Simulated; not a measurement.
# GaZrNi2, PBEsol: a self-consistent calculation at fixed positions

Program: an electronic-structure code (development build), plane waves with its own PAW datasets. The cell is a crystal's, with a point defect. It was generated, and needn't be a real material.

## Input

Lengths are in Å, energies in eV and positions fractional. Keys for the starting density, mixing and convergence are left out.

```yaml
crystal:
  lattice:
    - [-0.023455, 3.118318, 3.193573]
    - [3.156642, -0.053808, 3.223927]
    - [3.059766, 3.051795, 0.043068]
  atoms:
    - { symbol: Ga, position: [0.520668, 0.53115, 0.546369] }
    - { symbol: Zr, position: [0.037022, 0.971305, 0.000436] }
    - { symbol: Ni, position: [0.259495, 0.153863, 0.273499] }
    - { symbol: Ni, position: [0.696777, 0.761382, 0.809161] }
kpoints:
  mp_grid: { grid: [5, 5, 5], shift: [0.0, 0.5, 0.5] }
magnetization:
  spin_polarized: false
scf:
  occupations: { method: gaussian, width: 0.0866 }
  lower_state_search: "off"
hamiltonian:
  pseudopotentials: { kind: paw }
  xc: pbesol
basis:
  ecutwfc: 420
```

## Result

- Free energy: -19483.1357 eV per cell, -4870.7839 eV per atom (its zero depends on the PAW datasets)
- Energy extrapolated to zero smearing: -19483.1312 eV per cell
- Valence electrons: 61
- k-points at the start of the run: 63
- Spin: not polarised

Electrons near each atom are the smooth valence density's integral over a sphere (radii in Å: Ga 1.40, Zr 1.40, Ni 1.38). The spheres may overlap, only waves up to 11 Å⁻¹ are summed, and the values aren't ionic charges.

| Atom | Electrons |
|---|---|
| Ga 1 | 12.23 |
| Zr 2 | 10.17 |
| Ni 3 | 17.80 |
| Ni 4 | 17.77 |

Long-wave Fourier components of the smooth valence density, as the integral over the cell of the density times exp(-iG·r), in electrons:

| h k l | d, Å | Re | Im |
|---|---|---|---|
| 0 1 0 | 3.695 | 6.85 | 5.88 |
| 1 0 0 | 3.648 | -8.68 | -1.18 |
| 1 1 1 | 3.609 | -8.31 | 4.31 |
| 0 0 1 | 3.545 | 0.73 | 2.00 |
| 1 1 0 | 3.187 | -10.3 | -14.3 |
| 0 1 1 | 3.118 | -10.8 | -3.42 |
| 1 0 1 | 3.110 | -13.0 | -1.87 |
| 1 2 1 | 2.255 | 26.5 | 2.63 |
| 1 -1 0 | 2.246 | 30.6 | -3.59 |
| 2 1 1 | 2.231 | 30.9 | 0.17 |
| 0 1 -1 | 2.220 | 30.3 | 12.5 |
| 1 0 -1 | 2.203 | 30.8 | 8.67 |
| 1 1 2 | 2.160 | 28.7 | -8.36 |
| 1 2 0 | 1.930 | -10.1 | -2.11 |

This state isn't known to be the ground state. Spin polarisation was switched off, and a magnetic state may lie much lower.
